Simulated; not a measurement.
# Si2Ir2Y, a composed functional: a self-consistent calculation at fixed positions

Program: an electronic-structure code (development build), plane waves with its own PAW datasets. The cell is a known structure type with other elements put in, at an estimated volume. It was generated, and needn't be a real material.

## Input

Lengths are in Å, energies in eV and positions fractional. Keys for the starting density, mixing and convergence are left out.

```yaml
crystal:
  lattice:
    - [0.0, 4.07914007, 0.0]
    - [4.07914007, 0.0, 0.0]
    - [2.03957004, 2.03957004, -4.91990302]
  atoms:
    - { symbol: Si, position: [0.37, 0.37, 0.26] }
    - { symbol: Si, position: [0.63, 0.63, 0.74] }
    - { symbol: Ir, position: [0.75, 0.25, 0.5] }
    - { symbol: Ir, position: [0.25, 0.75, 0.5] }
    - { symbol: "Y", position: [0.0, 0.0, 0.0] }
kpoints:
  mp_grid: { grid: [5, 5, 4], shift: [0.5, 0.5, 0.0] }
magnetization:
  spin_polarized: false
scf:
  occupations: { method: fermi_dirac }
  lower_state_search: "off"
hamiltonian:
  pseudopotentials: { kind: paw }
  xc: { exchange: slater, correlation: pbe }
basis:
  ecutwfc: 420
```

## Result

- Free energy: -28044.4793 eV per cell, -5608.8959 eV per atom (its zero depends on the PAW datasets)
- Energy extrapolated to zero smearing: -28044.4544 eV per cell
- Valence electrons: 53
- k-points at the start of the run: 33
- Spin: not polarised

Electrons near each atom are the smooth valence density's integral over a sphere (radii in Å: Si 1.40, Ir 1.40, Y 1.40). The spheres may overlap, only waves up to 11 Å⁻¹ are summed, and the values aren't ionic charges.

| Atom | Electrons |
|---|---|
| Si 1 | 4.14 |
| Si 2 | 4.14 |
| Ir 3 | 16.35 |
| Ir 4 | 16.35 |
| Y 5 | 8.87 |

Long-wave Fourier components of the smooth valence density, as its integral over the cell times exp(-iG·r), in electrons:

| h k l | d, Å | Re | Im |
|---|---|---|---|
| 0 0 1 | 4.920 | -19.8 | 0.00 |
| 0 1 0 | 3.768 | 4.17 | 0.00 |
| 1 0 0 | 3.768 | 4.17 | 0.00 |
| 0 1 1 | 3.768 | 4.17 | 0.00 |
| 1 0 1 | 3.768 | 4.17 | 0.00 |
| 1 1 1 | 2.884 | -12.3 | 0.00 |
| 1 -1 0 | 2.884 | -12.3 | 0.00 |
| 0 1 -1 | 2.556 | 5.15 | 0.00 |
| 1 0 -1 | 2.556 | 5.15 | 0.00 |
| 0 1 2 | 2.556 | 5.15 | 0.00 |
| 1 0 2 | 2.556 | 5.15 | 0.00 |
| 1 1 0 | 2.488 | 19.9 | 0.00 |
| 1 1 2 | 2.488 | 19.9 | 0.00 |
| 1 -1 1 | 2.488 | 19.9 | 0.00 |

This state isn't known to be the ground state.
